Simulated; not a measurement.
# Ag2Rh2Lu2, r2SCAN: a self-consistent calculation at fixed positions

Program: an electronic-structure code (development build), plane waves with its own PAW datasets. The cell is a known structure type with other elements put in, at an estimated volume. It was generated, and needn't be a real material.

## Input

Lengths are in Å, energies in eV and positions fractional. Keys for the starting density, mixing and convergence are left out.

```yaml
crystal:
  lattice:
    - [2.13761382, 3.70245024, 0.0]
    - [-2.13761382, 3.70245024, 0.0]
    - [0.0, 0.0, 7.28755362]
  atoms:
    - { symbol: Ag, position: [0.3333, 0.3334, 0.75] }
    - { symbol: Ag, position: [0.6666, 0.6667, 0.25] }
    - { symbol: Rh, position: [0.3333, 0.3334, 0.25] }
    - { symbol: Rh, position: [0.6666, 0.6667, 0.75] }
    - { symbol: Lu, position: [0.0, 0.0, 0.0] }
    - { symbol: Lu, position: [0.0, 0.0, 0.5] }
kpoints:
  mp_grid: { grid: [5, 5, 3], shift: [0.0, 0.0, 0.5] }
magnetization:
  spin_polarized: false
scf:
  occupations: { method: fermi_dirac }
  lower_state_search: "off"
hamiltonian:
  pseudopotentials: { kind: paw }
  xc: r2scan
basis:
  ecutwfc: 500
```

## Result

- Free energy: -57527.3310 eV per cell, -9587.8885 eV per atom (its zero depends on the PAW datasets)
- Energy extrapolated to zero smearing: -57527.2837 eV per cell
- Valence electrons: 122
- k-points at the start of the run: 18
- Spin: not polarised

Electrons near each atom are the smooth valence density's integral over a sphere (radii in Å: Ag 1.40, Rh 1.40, Lu 1.40). The spheres may overlap, only waves up to 11 Å⁻¹ are summed, and the values aren't ionic charges.

| Atom | Electrons |
|---|---|
| Ag 1 | 18.49 |
| Ag 2 | 18.49 |
| Rh 3 | 16.48 |
| Rh 4 | 16.48 |
| Lu 5 | 22.80 |
| Lu 6 | 22.80 |

Long-wave Fourier components of the smooth valence density, as its integral over the cell times exp(-iG·r), in electrons:

| h k l | d, Å | Re | Im |
|---|---|---|---|
| 0 1 0 | 3.703 | 11.3 | 0.01 |
| 1 0 0 | 3.703 | 11.3 | -0.01 |
| 1 1 0 | 3.703 | 11.3 | 0.00 |
| 0 0 2 | 3.644 | -15.4 | 0.00 |
| 0 1 1 | 3.301 | 3.20 | 0.00 |
| 0 1 -1 | 3.301 | -3.20 | 0.00 |
| 1 0 1 | 3.301 | 3.20 | 0.00 |
| 1 0 -1 | 3.301 | -3.20 | 0.00 |
| 1 1 1 | 3.301 | -3.20 | 0.00 |
| 1 1 -1 | 3.301 | 3.20 | 0.00 |
| 0 1 2 | 2.597 | 51.8 | -0.01 |
| 0 1 -2 | 2.597 | 51.8 | -0.01 |
| 1 0 2 | 2.597 | 51.8 | 0.01 |
| 1 0 -2 | 2.597 | 51.8 | 0.01 |

This state isn't known to be the ground state.
